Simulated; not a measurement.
# Cs2Cl6Ti, PBEsol +U: a self-consistent calculation at fixed positions

Program: an electronic-structure code (development build), plane waves with its own PAW datasets. The cell is a known structure type with other elements put in, at an estimated volume. It was generated, and needn't be a real material.

## Input

Lengths are in Å, energies in eV and positions fractional. Keys for the starting density, mixing and convergence are left out.

```yaml
crystal:
  lattice:
    - [0.0, 5.127262, 5.127262]
    - [5.127262, 0.0, 5.127262]
    - [5.127262, 5.127262, 0.0]
  atoms:
    - { symbol: Cs, position: [0.25, 0.25, 0.25] }
    - { symbol: Cs, position: [0.75, 0.75, 0.75] }
    - { symbol: Cl, position: [0.76, 0.24, 0.24] }
    - { symbol: Cl, position: [0.24, 0.76, 0.24] }
    - { symbol: Cl, position: [0.24, 0.76, 0.76] }
    - { symbol: Cl, position: [0.76, 0.24, 0.76] }
    - { symbol: Cl, position: [0.24, 0.24, 0.76] }
    - { symbol: Cl, position: [0.76, 0.76, 0.24] }
    - { symbol: Ti, position: [0.0, 0.0, 0.0] }
kpoints:
  mp_grid: { grid: [3, 3, 3], shift: [0.0, 0.0, 0.0] }
magnetization:
  spin_polarized: true
scf:
  occupations: { method: methfessel_paxton, width: 0.0698 }
hamiltonian:
  pseudopotentials: { kind: paw }
  xc: pbesol
  hubbard:
    projectors: all-electron-ortho-atomic
    sites: [{ species: Ti, l: d, u_eff: 2.87 }]
    double_counting: amf
basis:
  ecutwfc: 420
```

## Result

- Free energy: -20026.8135 eV per cell, -2225.2015 eV per atom (its zero depends on the PAW datasets)
- Energy extrapolated to zero smearing: -20026.8135 eV per cell
- Valence electrons: 72
- k-points at the start of the run: 4
- Spin: collinear, with every site's spin moment under 0.01 μB

Electrons near each atom are the smooth valence density's integral over a sphere (radii in Å: Cs 1.40, Cl 1.28, Ti 1.40). The spheres may overlap, only waves up to 11 Å⁻¹ are summed, and the values aren't ionic charges.

| Atom | Electrons |
|---|---|
| Cs 1 | 6.68 |
| Cs 2 | 6.68 |
| Cl 3 | 6.16 |
| Cl 4 | 6.16 |
| Cl 5 | 6.16 |
| Cl 6 | 6.16 |
| Cl 7 | 6.16 |
| Cl 8 | 6.16 |
| Ti 9 | 10.68 |

Eigenvalues of the Hubbard occupation matrices (spin up; spin down):

- Ti 9 3d: 0.16 0.16 0.16 0.36 0.36; 0.16 0.16 0.16 0.36 0.36

Long-wave Fourier components of the smooth valence density, as its integral over the cell times exp(-iG·r), in electrons:

| h k l | d, Å | Re | Im |
|---|---|---|---|
| 0 0 1 | 5.920 | 12.3 | 0.00 |
| 0 1 0 | 5.920 | 12.3 | 0.00 |
| 1 0 0 | 5.920 | 12.3 | 0.00 |
| 1 1 1 | 5.920 | 12.3 | 0.00 |
| 0 1 1 | 5.127 | 8.97 | 0.00 |
| 1 0 1 | 5.127 | 8.97 | 0.00 |
| 1 1 0 | 5.127 | 8.97 | 0.00 |
| 0 1 -1 | 3.626 | 7.65 | 0.00 |
| 1 0 -1 | 3.626 | 7.65 | 0.00 |
| 1 1 2 | 3.626 | 7.65 | 0.00 |
| 1 -1 0 | 3.626 | 7.65 | 0.00 |
| 1 2 1 | 3.626 | 7.65 | 0.00 |
| 2 1 1 | 3.626 | 7.65 | 0.00 |
| 0 1 2 | 3.092 | 6.77 | 0.00 |

This state isn't known to be the ground state.
